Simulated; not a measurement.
# Y2, r2SCAN: a self-consistent calculation at fixed positions

Program: an electronic-structure code (development build), plane waves with its own PAW datasets. The cell is a known structure type with other elements put in, then strained and with its atoms displaced. It was generated, and needn't be a real material.

## Input

Lengths are in Å, energies in eV and positions fractional. Keys for the starting density, mixing and convergence are left out.

```yaml
crystal:
  lattice:
    - [1.662781, 3.030281, -0.087733]
    - [-1.76612, 3.089944, -0.055527]
    - [-0.051977, -0.133487, 5.794375]
  atoms:
    - { symbol: "Y", position: [0.307387, 0.395675, 0.213771] }
    - { symbol: "Y", position: [0.630304, 0.646239, 0.726854] }
kpoints:
  mp_grid: { grid: [6, 6, 3], shift: [0.5, 0.0, 0.5] }
magnetization:
  spin_polarized: false
scf:
  occupations: { method: fermi_dirac }
  lower_state_search: "off"
hamiltonian:
  pseudopotentials: { kind: paw }
  xc: r2scan
basis:
  ecutwfc: 500
```

## Result

- Free energy: -7719.2764 eV per cell, -3859.6382 eV per atom (its zero depends on the PAW datasets)
- Energy extrapolated to zero smearing: -7719.2184 eV per cell
- Valence electrons: 22
- k-points at the start of the run: 54
- Spin: not polarised

Electrons near each atom are the smooth valence density's integral over a sphere (radii in Å: Y 1.40). The spheres may overlap, only waves up to 11 Å⁻¹ are summed, and the values aren't ionic charges.

| Atom | Electrons |
|---|---|
| Y 1 | 8.90 |
| Y 2 | 8.90 |

Long-wave Fourier components of the smooth valence density, as its integral over the cell times exp(-iG·r), in electrons:

| h k l | d, Å | Re | Im |
|---|---|---|---|
| 0 0 1 | 5.789 | 0.72 | 0.14 |
| 1 1 0 | 3.056 | -2.44 | -0.16 |
| 0 1 0 | 3.035 | -7.29 | 0.97 |
| 1 0 0 | 2.946 | -5.25 | -1.04 |
| 0 0 2 | 2.894 | -9.18 | -3.59 |
| 1 1 -1 | 2.757 | -9.10 | 1.12 |
| 0 1 -1 | 2.694 | 5.87 | -1.93 |
| 0 1 1 | 2.681 | -6.66 | -0.36 |
| 1 0 -1 | 2.668 | 7.43 | 0.07 |
| 1 1 1 | 2.652 | 8.32 | 2.13 |
| 1 0 1 | 2.584 | -6.99 | -2.81 |
| 1 1 -2 | 2.153 | 1.01 | -0.32 |
| 1 0 -2 | 2.107 | 3.82 | -0.68 |
| 0 1 -2 | 2.101 | 4.32 | -2.38 |

This state isn't known to be the ground state.
